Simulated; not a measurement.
# Sn2Mn6N2Cl, r2SCAN +U: a self-consistent calculation at fixed positions

Program: an electronic-structure code (development build), plane waves with its own PAW datasets. The cell is a crystal's, with a point defect. It was generated, and needn't be a real material.

## Input

Lengths are in Å, energies in eV and positions fractional. Keys for the starting density, mixing and convergence are left out.

```yaml
crystal:
  lattice:
    - [4.3822, -0.262557, -4.116047]
    - [-0.105386, 4.241039, 0.157171]
    - [4.267903, 0.051784, 4.001749]
  atoms:
    - { symbol: Sn, position: [0.001922, 0.003416, 0.007668] }
    - { symbol: Sn, position: [0.493333, 0.99266, 0.507971] }
    - { symbol: Mn, position: [0.247569, 0.505111, 0.748562] }
    - { symbol: Mn, position: [0.744191, 0.49708, 0.242292] }
    - { symbol: Mn, position: [0.995697, 0.991642, 0.501756] }
    - { symbol: Mn, position: [0.497515, 8.4e-05, 0.00183] }
    - { symbol: Mn, position: [0.255446, 0.500518, 0.244838] }
    - { symbol: Mn, position: [0.752449, 0.488476, 0.747819] }
    - { symbol: "N", position: [0.995631, 0.494146, 0.500431] }
    - { symbol: "N", position: [0.493369, 0.50233, 0.001332] }
    - { symbol: Cl, position: [0.486148, 0.457906, 0.541483] }
kpoints:
  mp_grid: { grid: [3, 4, 3], shift: [0.0, 0.5, 0.0] }
magnetization:
  spin_polarized: false
scf:
  occupations: { method: fermi_dirac, width: 0.0309 }
  lower_state_search: "off"
hamiltonian:
  pseudopotentials: { kind: paw }
  xc: r2scan
  hubbard:
    projectors: all-electron-ortho-atomic
    sites: [{ species: Mn, l: d, u_eff: 4.82 }]
basis:
  ecutwfc: 500
```

## Result

- Free energy: -37316.3152 eV per cell, -3392.3923 eV per atom (its zero depends on the PAW datasets)
- Energy extrapolated to zero smearing: -37316.3118 eV per cell
- Valence electrons: 135
- k-points at the start of the run: 18
- Spin: not polarised

Electrons near each atom are the smooth valence density's integral over a sphere (radii in Å: Sn 1.40, Mn 1.40, N 1.02, Cl 1.28). The spheres may overlap, only waves up to 11 Å⁻¹ are summed, and the values aren't ionic charges.

| Atom | Electrons |
|---|---|
| Sn 1 | 12.30 |
| Sn 2 | 13.03 |
| Mn 3 | 15.35 |
| Mn 4 | 14.59 |
| Mn 5 | 14.40 |
| Mn 6 | 14.42 |
| Mn 7 | 14.77 |
| Mn 8 | 15.03 |
| N 9 | 4.92 |
| N 10 | 4.97 |
| Cl 11 | 7.76 |

Eigenvalues of the Hubbard occupation matrices (for one spin):

- Mn 3 3d: 0.11 0.23 0.79 0.91 0.95
- Mn 4 3d: 0.07 0.13 0.87 0.91 0.97
- Mn 5 3d: 0.09 0.14 0.75 0.94 0.96
- Mn 6 3d: 0.10 0.13 0.74 0.94 0.96
- Mn 7 3d: 0.09 0.16 0.75 0.93 0.97
- Mn 8 3d: 0.09 0.18 0.81 0.91 0.96

Long-wave Fourier components of the smooth valence density, as its integral over the cell times exp(-iG·r), in electrons:

| h k l | d, Å | Re | Im |
|---|---|---|---|
| 1 0 0 | 5.982 | -6.24 | -1.05 |
| 0 0 1 | 5.838 | -4.74 | 1.51 |
| 1 0 1 | 4.320 | -7.39 | -0.69 |
| 0 1 0 | 4.228 | -16.9 | -1.13 |
| 1 0 -1 | 4.049 | -7.78 | 0.72 |
| 1 -1 0 | 3.606 | 3.22 | -0.84 |
| 0 1 1 | 3.460 | 3.72 | -1.00 |
| 0 1 -1 | 3.390 | 2.65 | 0.99 |
| 1 1 0 | 3.318 | 5.57 | 0.83 |
| 1 -1 1 | 3.096 | -0.89 | -0.84 |
| 1 -1 -1 | 3.040 | -1.18 | 2.42 |
| 2 0 0 | 2.991 | 5.41 | 2.43 |
| 1 1 1 | 2.952 | -1.11 | -1.42 |
| 0 0 2 | 2.919 | 4.67 | -5.97 |

A later search on this cell and these settings reached a state 6.1 meV per atom lower, so the state above isn't the ground state.
